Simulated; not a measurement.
# O6Se2Ag6N2, a composed functional: a self-consistent calculation at fixed positions

Program: an electronic-structure code (development build), plane waves with its own PAW datasets. The cell is a slab in vacuum. It was generated, and needn't be a real material.

## Input

Lengths are in Å, energies in eV and positions fractional. Keys for the starting density, mixing and convergence are left out.

```yaml
crystal:
  lattice:
    - [6.234435, 0.0, 0.0]
    - [0.359771, 6.197965, 0.0]
    - [0.0, 0.0, 22.57755185]
  atoms:
    - { symbol: O, position: [0.878816, 0.215261, 0.51449879] }
    - { symbol: O, position: [0.168559, 0.89707, 0.53723885] }
    - { symbol: O, position: [0.216702, 0.160648, 0.44179163] }
    - { symbol: O, position: [0.670852, 0.340823, 0.37648015] }
    - { symbol: O, position: [0.371618, 0.643355, 0.39837856] }
    - { symbol: O, position: [0.679364, 0.724539, 0.57806795] }
    - { symbol: Se, position: [0.038796, 0.019722, 0.48387696] }
    - { symbol: Se, position: [0.558515, 0.583832, 0.61395677] }
    - { symbol: Ag, position: [0.513473, 0.017296, 0.42666964] }
    - { symbol: Ag, position: [0.875266, 0.548585, 0.47821639] }
    - { symbol: Ag, position: [0.018466, 0.906293, 0.62351986] }
    - { symbol: Ag, position: [0.545936, 0.06828, 0.57090187] }
    - { symbol: Ag, position: [0.062915, 0.387193, 0.61575485] }
    - { symbol: Ag, position: [0.368563, 0.529737, 0.48459725] }
    - { symbol: "N", position: [0.881443, 0.863871, 0.43945301] }
    - { symbol: "N", position: [0.414561, 0.39554, 0.57428811] }
kpoints:
  mp_grid: { grid: [3, 3, 1], shift: [0.0, 0.0, 0.0] }
magnetization:
  spin_polarized: false
scf:
  occupations: { method: fermi_dirac }
  lower_state_search: "off"
hamiltonian:
  pseudopotentials: { kind: paw }
  xc: { exchange: { pbe: 0.35, rpw86: 0.65 }, correlation: pbe }
efield:
  axis: 3
  dipole_correction: true
  amplitude: -0.123
basis:
  ecutwfc: 420
```

## Result

- Free energy: -60879.7115 eV per cell, -3804.9820 eV per atom (its zero depends on the PAW datasets)
- Energy extrapolated to zero smearing: -60879.4826 eV per cell
- Valence electrons: 192
- k-points at the start of the run: 5
- Spin: not polarised

Electrons near each atom are the smooth valence density's integral over a sphere (radii in Å: O 0.95, Se 1.40, Ag 1.40, N 1.02). The spheres may overlap, only waves up to 11 Å⁻¹ are summed, and the values aren't ionic charges.

| Atom | Electrons |
|---|---|
| O 1 | 5.75 |
| O 2 | 5.83 |
| O 3 | 5.68 |
| O 4 | 5.14 |
| O 5 | 5.26 |
| O 6 | 6.15 |
| Se 7 | 17.66 |
| Se 8 | 17.15 |
| Ag 9 | 17.84 |
| Ag 10 | 17.92 |
| Ag 11 | 17.90 |
| Ag 12 | 17.92 |
| Ag 13 | 17.82 |
| Ag 14 | 17.99 |
| N 15 | 4.80 |
| N 16 | 4.88 |

Long-wave Fourier components of the smooth valence density, as its integral over the cell times exp(-iG·r), in electrons:

| h k l | d, Å | Re | Im |
|---|---|---|---|
| 0 0 1 | 22.578 | -167 | 25.0 |
| 0 0 2 | 11.289 | 105 | -33.6 |
| 0 0 3 | 7.526 | -33.9 | 19.7 |
| 1 0 0 | 6.224 | -1.06 | -0.89 |
| 0 1 0 | 6.198 | 2.86 | 2.09 |
| 1 0 1 | 6.000 | 2.32 | 14.0 |
| 1 0 -1 | 6.000 | 0.89 | -11.5 |
| 0 1 1 | 5.977 | -7.04 | -5.36 |
| 0 1 -1 | 5.977 | -0.02 | 2.56 |
| 0 0 4 | 5.644 | -16.2 | 9.18 |
| 1 0 2 | 5.450 | -1.20 | -18.2 |
| 1 0 -2 | 5.450 | -1.85 | 13.8 |
| 0 1 2 | 5.433 | 8.34 | 6.13 |
| 0 1 -2 | 5.433 | 0.67 | -6.47 |

This state isn't known to be the ground state.
